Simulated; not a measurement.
# Sn2Er2Au2, PBE: a self-consistent calculation at fixed positions

Program: an electronic-structure code (development build), plane waves with its own PAW datasets. The cell is strained, with displaced atoms. It was generated, and needn't be a real material.

## Input

Lengths are in Å, energies in eV and positions fractional. Keys for the starting density, mixing and convergence are left out.

```yaml
crystal:
  lattice:
    - [-3.526584, 0.07918, 3.368281]
    - [3.381106, -0.072146, 3.222803]
    - [-0.151326, 6.466234, 0.007034]
  atoms:
    - { symbol: Sn, position: [0.028521, 0.047245, 0.992876] }
    - { symbol: Sn, position: [0.49516, 0.515859, 0.510854] }
    - { symbol: Er, position: [0.026516, 0.049155, 0.474657] }
    - { symbol: Er, position: [0.485401, 0.507765, 0.985596] }
    - { symbol: Au, position: [0.994678, 0.520638, 0.245248] }
    - { symbol: Au, position: [0.511507, 0.02326, 0.718119] }
kpoints:
  mp_grid: { grid: [4, 4, 3], shift: [0.0, 0.0, 0.0] }
magnetization:
  spin_polarized: false
scf:
  occupations: { method: fermi_dirac }
  lower_state_search: "off"
hamiltonian:
  pseudopotentials: { kind: paw }
  xc: pbe
basis:
  ecutwfc: 420
```

## Result

- Free energy: -62522.8869 eV per cell, -10420.4812 eV per atom (its zero depends on the PAW datasets)
- Energy extrapolated to zero smearing: -62522.2979 eV per cell
- Valence electrons: 110
- k-points at the start of the run: 26
- Spin: not polarised

Electrons near each atom are the smooth valence density's integral over a sphere (radii in Å: Sn 1.40, Er 1.40, Au 1.40). The spheres may overlap, only waves up to 11 Å⁻¹ are summed, and the values aren't ionic charges.

| Atom | Electrons |
|---|---|
| Sn 1 | 12.32 |
| Sn 2 | 12.38 |
| Er 3 | 20.11 |
| Er 4 | 20.06 |
| Au 5 | 18.04 |
| Au 6 | 18.06 |

Long-wave Fourier components of the smooth valence density, as its integral over the cell times exp(-iG·r), in electrons:

| h k l | d, Å | Re | Im |
|---|---|---|---|
| 0 0 1 | 6.461 | -2.70 | -0.30 |
| 1 0 0 | 4.869 | -0.29 | -5.37 |
| 0 1 0 | 4.664 | -1.29 | -6.97 |
| 1 0 1 | 3.951 | -10.9 | -33.0 |
| 0 1 -1 | 3.837 | -19.3 | -20.8 |
| 1 0 -1 | 3.829 | -9.39 | 31.6 |
| 0 1 1 | 3.729 | -13.2 | 25.2 |
| 1 -1 0 | 3.449 | 23.4 | 3.63 |
| 1 1 0 | 3.293 | 20.7 | -7.03 |
| 0 0 2 | 3.231 | 22.7 | 1.53 |
| 1 -1 1 | 3.101 | 1.17 | 0.06 |
| 1 -1 -1 | 2.987 | 3.11 | -0.04 |
| 1 1 1 | 2.935 | 0.48 | 4.10 |
| 1 1 -1 | 2.933 | 4.94 | 2.95 |

This state isn't known to be the ground state.
